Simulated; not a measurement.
# Si2Cd, PBE: a self-consistent calculation at fixed positions

Program: an electronic-structure code (development build), plane waves with its own PAW datasets. The cell is a known structure type with other elements put in, then strained and with its atoms displaced. It was generated, and needn't be a real material.

## Input

Lengths are in Å, energies in eV and positions fractional. Keys for the starting density, mixing and convergence are left out.

```yaml
crystal:
  lattice:
    - [3.609447, 0.09978, -0.048976]
    - [-1.718311, 3.088049, 0.020233]
    - [-0.052894, -0.005306, 4.080091]
  atoms:
    - { symbol: Si, position: [0.371757, 0.632308, 0.426316] }
    - { symbol: Si, position: [0.685429, 0.371226, 0.462581] }
    - { symbol: Cd, position: [0.048722, 0.070783, 0.08517] }
kpoints:
  mp_grid: { grid: [6, 6, 5], shift: [0.5, 0.5, 0.5] }
magnetization:
  spin_polarized: false
scf:
  occupations: { method: fermi_dirac }
  lower_state_search: "off"
hamiltonian:
  pseudopotentials: { kind: paw }
  xc: pbe
basis:
  ecutwfc: 420
```

## Result

- Free energy: -9519.3763 eV per cell, -3173.1254 eV per atom (its zero depends on the PAW datasets)
- Energy extrapolated to zero smearing: -9519.3472 eV per cell
- Valence electrons: 28
- k-points at the start of the run: 90
- Spin: not polarised

Electrons near each atom are the smooth valence density's integral over a sphere (radii in Å: Si 1.40, Cd 1.40). The spheres may overlap, only waves up to 11 Å⁻¹ are summed, and the values aren't ionic charges.

| Atom | Electrons |
|---|---|
| Si 1 | 4.60 |
| Si 2 | 4.42 |
| Cd 3 | 19.17 |

Long-wave Fourier components of the smooth valence density, as its integral over the cell times exp(-iG·r), in electrons:

| h k l | d, Å | Re | Im |
|---|---|---|---|
| 0 0 1 | 4.079 | 9.77 | -9.46 |
| 1 0 0 | 3.202 | 11.8 | -3.97 |
| 0 1 0 | 3.134 | 10.7 | -5.93 |
| 1 -1 0 | 3.053 | 13.0 | 1.97 |
| 1 0 -1 | 2.549 | 12.3 | 2.27 |
| 1 0 1 | 2.489 | 8.30 | -8.58 |
| 0 1 -1 | 2.487 | 12.3 | 0.78 |
| 0 1 1 | 2.483 | 7.28 | -9.33 |
| 1 -1 -1 | 2.470 | 9.03 | 7.20 |
| 1 -1 1 | 2.419 | 10.7 | -4.36 |
| 0 0 2 | 2.039 | 4.70 | -8.08 |
| 1 1 0 | 1.853 | 5.91 | -5.65 |
| 2 -1 0 | 1.802 | 7.46 | -1.18 |
| 1 -2 0 | 1.766 | 6.01 | 4.34 |

This state isn't known to be the ground state.
